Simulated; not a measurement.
# Ta2Sb2S4Br2, a composed functional +U: a self-consistent calculation at fixed positions

Program: an electronic-structure code (development build), plane waves with its own PAW datasets. The cell is a known structure type with other elements put in, at an estimated volume. It was generated, and needn't be a real material.

## Input

Lengths are in Å, energies in eV and positions fractional. Keys for the starting density, mixing and convergence are left out.

```yaml
crystal:
  lattice:
    - [0.0, 3.904576, 0.0]
    - [6.422794, -1.952288, 0.0]
    - [0.169612, 0.0, -9.717122]
  atoms:
    - { symbol: Ta, position: [0.0, 0.0, 0.5] }
    - { symbol: Sb, position: [0.291, 0.582, 0.8094] }
    - { symbol: Sb, position: [0.709, 0.418, 0.1906] }
    - { symbol: S, position: [0.924, 0.848, 0.757] }
    - { symbol: S, position: [0.076, 0.152, 0.243] }
    - { symbol: Br, position: [0.366, 0.732, 0.4299] }
    - { symbol: Br, position: [0.634, 0.268, 0.5701] }
    - { symbol: S, position: [0.36, 0.72, 0.04884] }
    - { symbol: S, position: [0.64, 0.28, 0.95116] }
    - { symbol: Ta, position: [0.0, 0.0, 0.0] }
kpoints:
  mp_grid: { grid: [5, 3, 2], shift: [0.0, 0.5, 0.0] }
magnetization:
  spin_polarized: false
scf:
  occupations: { method: fermi_dirac }
  lower_state_search: "off"
hamiltonian:
  pseudopotentials: { kind: paw }
  xc: { exchange: r2scan, correlation: pbesol }
  hubbard:
    projectors: all-electron-ortho-atomic
    sites: [{ species: Ta, l: d, u_eff: 6.37 }]
basis:
  ecutwfc: 500
```

## Result

- Free energy: -42154.5132 eV per cell, -4215.4513 eV per atom (its zero depends on the PAW datasets)
- Energy extrapolated to zero smearing: -42154.4645 eV per cell
- Valence electrons: 94
- k-points at the start of the run: 16
- Spin: not polarised

Electrons near each atom are the smooth valence density's integral over a sphere (radii in Å: Ta 1.40, Sb 1.40, S 1.32, Br 1.40). The spheres may overlap, only waves up to 11 Å⁻¹ are summed, and the values aren't ionic charges.

| Atom | Electrons |
|---|---|
| Ta 1 | 10.84 |
| Sb 2 | 12.88 |
| Sb 3 | 12.88 |
| S 4 | 5.42 |
| S 5 | 5.42 |
| Br 6 | 6.21 |
| Br 7 | 6.21 |
| S 8 | 5.41 |
| S 9 | 5.41 |
| Ta 10 | 11.07 |

Eigenvalues of the Hubbard occupation matrices (for one spin):

- Ta 1 5d: 0.06 0.15 0.23 0.35 0.97
- Ta 10 5d: 0.05 0.17 0.19 0.69 0.93

Long-wave Fourier components of the smooth valence density, as its integral over the cell times exp(-iG·r), in electrons:

| h k l | d, Å | Re | Im |
|---|---|---|---|
| 0 0 1 | 9.717 | 9.78 | 0.00 |
| 0 1 0 | 6.422 | 1.93 | 0.00 |
| 0 1 1 | 5.401 | -19.4 | 0.00 |
| 0 1 -1 | 5.315 | 3.60 | 0.00 |
| 0 0 2 | 4.859 | 6.81 | 0.00 |
| 0 1 2 | 3.908 | 14.5 | 0.00 |
| 0 1 -2 | 3.842 | 33.5 | 0.00 |
| 1 0 0 | 3.736 | 7.39 | 0.00 |
| 1 -1 0 | 3.736 | 7.36 | 0.00 |
| 1 0 1 | 3.493 | 10.0 | 0.00 |
| 1 -1 -1 | 3.493 | 9.94 | 0.00 |
| 1 0 -1 | 3.481 | -11.7 | 0.00 |
| 1 -1 1 | 3.481 | -11.6 | 0.00 |
| 0 0 3 | 3.239 | -15.3 | 0.00 |

A later search on this cell and these settings reached a state 24 meV per atom lower, so the state above isn't the ground state.
